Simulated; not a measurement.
# Ni2Ge2Pr2, PBE: a self-consistent calculation at fixed positions

Program: an electronic-structure code (development build), plane waves with its own PAW datasets. The cell is a known structure type with other elements put in, at an estimated volume. It was generated, and needn't be a real material.

## Input

Lengths are in Å, energies in eV and positions fractional. Keys for the starting density, mixing and convergence are left out.

```yaml
crystal:
  lattice:
    - [4.15304788, 0.0, 0.0]
    - [0.0, 4.15304788, 0.0]
    - [0.0, 0.0, 6.86268815]
  atoms:
    - { symbol: Ni, position: [0.0, 0.0, 0.0] }
    - { symbol: Ni, position: [0.5, 0.5, 0.0] }
    - { symbol: Ge, position: [0.0, 0.5, 0.83] }
    - { symbol: Ge, position: [0.5, 0.0, 0.17] }
    - { symbol: Pr, position: [0.0, 0.5, 0.33] }
    - { symbol: Pr, position: [0.5, 0.0, 0.67] }
kpoints:
  mp_grid: { grid: [4, 4, 3], shift: [0.5, 0.5, 0.5] }
magnetization:
  spin_polarized: true
scf:
  occupations: { method: fermi_dirac }
hamiltonian:
  pseudopotentials: { kind: paw }
  xc: pbe
basis:
  ecutwfc: 420
```

## Result

- Free energy: -34142.5029 eV per cell, -5690.4172 eV per atom (its zero depends on the PAW datasets)
- Energy extrapolated to zero smearing: -34142.3053 eV per cell
- Valence electrons: 90
- k-points at the start of the run: 24 (the crystal's symmetry wasn't imposed)
- Spin: collinear
- Total spin moment of the cell: about 5.0 μB

Electrons near each atom are the smooth valence density's integral over a sphere (radii in Å: Ni 1.38, Ge 1.40, Pr 1.40). The spheres may overlap, only waves up to 11 Å⁻¹ are summed, and the values aren't ionic charges. The spin moments are the program's own, from other spheres that don't overlap.

| Atom | Electrons | Spin moment, μB |
|---|---|---|
| Ni 1 | 17.87 | 0.01 |
| Ni 2 | 17.87 | 0.01 |
| Ge 3 | 13.22 | -0.01 |
| Ge 4 | 13.22 | -0.01 |
| Pr 5 | 10.53 | 2.19 |
| Pr 6 | 10.53 | 2.19 |

Long-wave Fourier components of the smooth valence density, as its integral over the cell times exp(-iG·r), in electrons:

| h k l | d, Å | Re | Im |
|---|---|---|---|
| 0 0 1 | 6.863 | 36.0 | 0.00 |
| 0 1 1 | 3.553 | 0.00 | -6.42 |
| 0 1 -1 | 3.553 | 0.00 | 6.42 |
| 1 0 1 | 3.553 | 0.00 | 6.42 |
| 1 0 -1 | 3.553 | 0.00 | -6.42 |
| 0 0 2 | 3.431 | 10.3 | 0.00 |
| 1 1 0 | 2.937 | -2.99 | 0.00 |
| 1 -1 0 | 2.937 | -2.99 | 0.00 |
| 1 1 1 | 2.700 | 21.7 | 0.00 |
| 1 1 -1 | 2.700 | 21.7 | 0.00 |
| 1 -1 1 | 2.700 | 21.7 | 0.00 |
| 1 -1 -1 | 2.700 | 21.7 | 0.00 |
| 0 1 2 | 2.645 | 0.00 | -22.8 |
| 0 1 -2 | 2.645 | 0.00 | 22.8 |

This state isn't known to be the ground state. An open f shell has many self-consistent states, and a run often ends in a higher one.
